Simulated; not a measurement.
# TlS2Co2, PBE: a self-consistent calculation at fixed positions

Program: an electronic-structure code (development build), plane waves with its own PAW datasets. The cell is a known structure type with other elements put in, at an estimated volume. It was generated, and needn't be a real material.

## Input

Lengths are in Å, energies in eV and positions fractional. Keys for the starting density, mixing and convergence are left out.

```yaml
crystal:
  lattice:
    - [0.0, 3.708818, 0.0]
    - [3.708818, 0.0, 0.0]
    - [1.854409, 1.854409, -6.505049]
  atoms:
    - { symbol: Tl, position: [0.0, 0.0, 0.0] }
    - { symbol: S, position: [0.3537, 0.3537, 0.2926] }
    - { symbol: S, position: [0.6463, 0.6463, 0.7074] }
    - { symbol: Co, position: [0.75, 0.25, 0.5] }
    - { symbol: Co, position: [0.25, 0.75, 0.5] }
kpoints:
  mp_grid: { grid: [5, 5, 3], shift: [0.0, 0.0, 0.5] }
magnetization:
  spin_polarized: false
scf:
  occupations: { method: fermi_dirac }
  lower_state_search: "off"
hamiltonian:
  pseudopotentials: { kind: paw }
  xc: pbe
basis:
  ecutwfc: 420
```

## Result

- Free energy: -23502.0528 eV per cell, -4700.4106 eV per atom (its zero depends on the PAW datasets)
- Energy extrapolated to zero smearing: -23501.9516 eV per cell
- Valence electrons: 59
- k-points at the start of the run: 24
- Spin: not polarised

Electrons near each atom are the smooth valence density's integral over a sphere (radii in Å: Tl 1.40, S 1.32, Co 1.39). The spheres may overlap, only waves up to 11 Å⁻¹ are summed, and the values aren't ionic charges.

| Atom | Electrons |
|---|---|
| Tl 1 | 11.24 |
| S 2 | 5.46 |
| S 3 | 5.46 |
| Co 4 | 16.99 |
| Co 5 | 16.99 |

Long-wave Fourier components of the smooth valence density, as its integral over the cell times exp(-iG·r), in electrons:

| h k l | d, Å | Re | Im |
|---|---|---|---|
| 0 0 1 | 6.505 | -23.2 | 0.00 |
| 0 1 0 | 3.567 | 4.07 | 0.00 |
| 0 1 1 | 3.567 | 4.07 | 0.00 |
| 1 0 0 | 3.567 | 4.07 | 0.00 |
| 1 0 1 | 3.567 | 4.07 | 0.00 |
| 0 0 2 | 3.252 | 28.6 | 0.00 |
| 0 1 2 | 2.819 | 10.7 | 0.00 |
| 0 1 -1 | 2.819 | 10.7 | 0.00 |
| 1 0 2 | 2.819 | 10.7 | 0.00 |
| 1 0 -1 | 2.819 | 10.7 | 0.00 |
| 1 1 1 | 2.623 | -13.5 | 0.00 |
| 1 -1 0 | 2.623 | -13.5 | 0.00 |
| 1 1 0 | 2.432 | 26.7 | 0.00 |
| 1 1 2 | 2.432 | 26.7 | 0.00 |

This state isn't known to be the ground state.
